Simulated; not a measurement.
# Zr2W4, PBE: a self-consistent calculation at fixed positions

Program: an electronic-structure code (development build), plane waves with its own PAW datasets. The cell is a slab in vacuum. It was generated, and needn't be a real material.

## Input

Lengths are in Å, energies in eV and positions fractional. Keys for the starting density, mixing and convergence are left out.

```yaml
crystal:
  lattice:
    - [5.303356, 0.0, 0.0]
    - [2.679136, 4.602774, 0.0]
    - [0.0, 0.0, 12.608633]
  atoms:
    - { symbol: Zr, position: [0.182542, 0.200052, 0.201457] }
    - { symbol: Zr, position: [0.577196, 0.490855, 0.279378] }
    - { symbol: W, position: [0.686114, 0.667813, 0.044427] }
    - { symbol: W, position: [0.676643, 0.199712, 0.051835] }
    - { symbol: W, position: [0.147907, 0.701599, 0.058603] }
    - { symbol: W, position: [0.885235, 0.845685, 0.243816] }
kpoints:
  mp_grid: { grid: [4, 4, 1], shift: [0.5, 0.0, 0.0] }
magnetization:
  spin_polarized: false
scf:
  occupations: { method: fermi_dirac }
  lower_state_search: "off"
hamiltonian:
  pseudopotentials: { kind: paw }
  xc: pbe
basis:
  ecutwfc: 420
```

## Result

- Free energy: -49897.4037 eV per cell, -8316.2339 eV per atom (its zero depends on the PAW datasets)
- Energy extrapolated to zero smearing: -49897.2319 eV per cell
- Valence electrons: 80
- k-points at the start of the run: 8
- Spin: not polarised

Electrons near each atom are the smooth valence density's integral over a sphere (radii in Å: Zr 1.40, W 1.40). The spheres may overlap, only waves up to 11 Å⁻¹ are summed, and the values aren't ionic charges.

| Atom | Electrons |
|---|---|
| Zr 1 | 9.91 |
| Zr 2 | 9.94 |
| W 3 | 12.44 |
| W 4 | 12.48 |
| W 5 | 12.55 |
| W 6 | 12.26 |

Long-wave Fourier components of the smooth valence density, as its integral over the cell times exp(-iG·r), in electrons:

| h k l | d, Å | Re | Im |
|---|---|---|---|
| 0 0 1 | 12.609 | 40.1 | -48.4 |
| 0 0 2 | 6.304 | -1.12 | -24.8 |
| 1 1 0 | 4.607 | 7.32 | 8.54 |
| 0 1 0 | 4.603 | -4.97 | 8.96 |
| 1 0 0 | 4.583 | 1.60 | 13.5 |
| 1 1 1 | 4.327 | 7.63 | 2.84 |
| 1 1 -1 | 4.327 | -1.05 | 8.96 |
| 0 1 1 | 4.324 | 0.89 | 7.73 |
| 0 1 -1 | 4.324 | -5.45 | 4.89 |
| 1 0 1 | 4.308 | 6.04 | 3.96 |
| 1 0 -1 | 4.308 | -5.57 | 10.6 |
| 0 0 3 | 4.203 | 12.8 | -2.74 |
| 1 1 2 | 3.720 | 7.49 | 3.17 |
| 1 1 -2 | 3.720 | -0.41 | 1.39 |

This state isn't known to be the ground state.
